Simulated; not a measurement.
# Ag4Ga4O8, r2SCAN: a self-consistent calculation at fixed positions

Program: an electronic-structure code (development build), plane waves with its own PAW datasets. The cell is strained, with displaced atoms. It was generated, and needn't be a real material.

## Input

Lengths are in Å, energies in eV and positions fractional. Keys for the starting density, mixing and convergence are left out.

```yaml
crystal:
  lattice:
    - [5.61997, 0.027977, -0.174171]
    - [0.035953, 7.267881, 0.072873]
    - [-0.171259, 0.055757, 5.599517]
  atoms:
    - { symbol: Ag, position: [0.439268, 0.130056, 0.511539] }
    - { symbol: Ag, position: [0.564731, 0.883885, 0.9929] }
    - { symbol: Ag, position: [0.067532, 0.633776, 0.982002] }
    - { symbol: Ag, position: [0.936, 0.368351, 0.503378] }
    - { symbol: Ga, position: [0.065797, 0.10596, 0.006727] }
    - { symbol: Ga, position: [0.946812, 0.883619, 0.499495] }
    - { symbol: Ga, position: [0.422491, 0.622403, 0.466674] }
    - { symbol: Ga, position: [0.541046, 0.393303, 0.993997] }
    - { symbol: O, position: [0.371578, 0.182211, 0.919165] }
    - { symbol: O, position: [0.632499, 0.83027, 0.44425] }
    - { symbol: O, position: [0.126552, 0.67856, 0.431079] }
    - { symbol: O, position: [0.875616, 0.323332, 0.939563] }
    - { symbol: O, position: [0.030053, 0.089696, 0.332601] }
    - { symbol: O, position: [0.937075, 0.912816, 0.813936] }
    - { symbol: O, position: [0.483781, 0.585541, 0.821012] }
    - { symbol: O, position: [0.533991, 0.409073, 0.322824] }
kpoints:
  mp_grid: { grid: [3, 3, 3], shift: [0.0, 0.5, 0.0] }
magnetization:
  spin_polarized: false
scf:
  occupations: { method: fermi_dirac, width: 0.0372 }
  lower_state_search: "off"
hamiltonian:
  pseudopotentials: { kind: paw }
  xc: r2scan
basis:
  ecutwfc: 500
```

## Result

- Free energy: -50124.5003 eV per cell, -3132.7813 eV per atom (its zero depends on the PAW datasets)
- Energy extrapolated to zero smearing: -50124.5003 eV per cell
- Valence electrons: 176
- k-points at the start of the run: 14
- Spin: not polarised

Electrons near each atom are the smooth valence density's integral over a sphere (radii in Å: Ag 1.40, Ga 1.40, O 0.95). The spheres may overlap, only waves up to 11 Å⁻¹ are summed, and the values aren't ionic charges.

| Atom | Electrons |
|---|---|
| Ag 1 | 17.88 |
| Ag 2 | 17.87 |
| Ag 3 | 17.85 |
| Ag 4 | 17.85 |
| Ga 5 | 12.90 |
| Ga 6 | 13.52 |
| Ga 7 | 13.17 |
| Ga 8 | 13.44 |
| O 9 | 5.71 |
| O 10 | 5.71 |
| O 11 | 5.81 |
| O 12 | 5.65 |
| O 13 | 5.74 |
| O 14 | 5.76 |
| O 15 | 5.77 |
| O 16 | 5.72 |

Long-wave Fourier components of the smooth valence density, as the integral over the cell of the density times exp(-iG·r), in electrons:

| h k l | d, Å | Re | Im |
|---|---|---|---|
| 0 1 0 | 7.266 | 1.91 | 0.07 |
| 1 0 0 | 5.612 | -0.29 | -1.34 |
| 0 0 1 | 5.591 | -0.74 | 2.65 |
| 0 1 1 | 4.475 | -1.86 | 5.93 |
| 1 1 0 | 4.465 | 1.28 | 3.76 |
| 1 -1 0 | 4.418 | 0.86 | 0.60 |
| 0 1 -1 | 4.388 | 1.20 | 3.47 |
| 1 0 -1 | 4.089 | -0.28 | -0.69 |
| 1 0 1 | 3.844 | -3.30 | 0.20 |
| 0 2 0 | 3.633 | 0.59 | 0.57 |
| 1 -1 -1 | 3.574 | 0.11 | 1.58 |
| 1 1 -1 | 3.553 | 2.38 | 6.38 |
| 1 1 1 | 3.428 | -3.92 | -4.00 |
| 1 -1 1 | 3.368 | 4.41 | -1.76 |

This state isn't known to be the ground state.
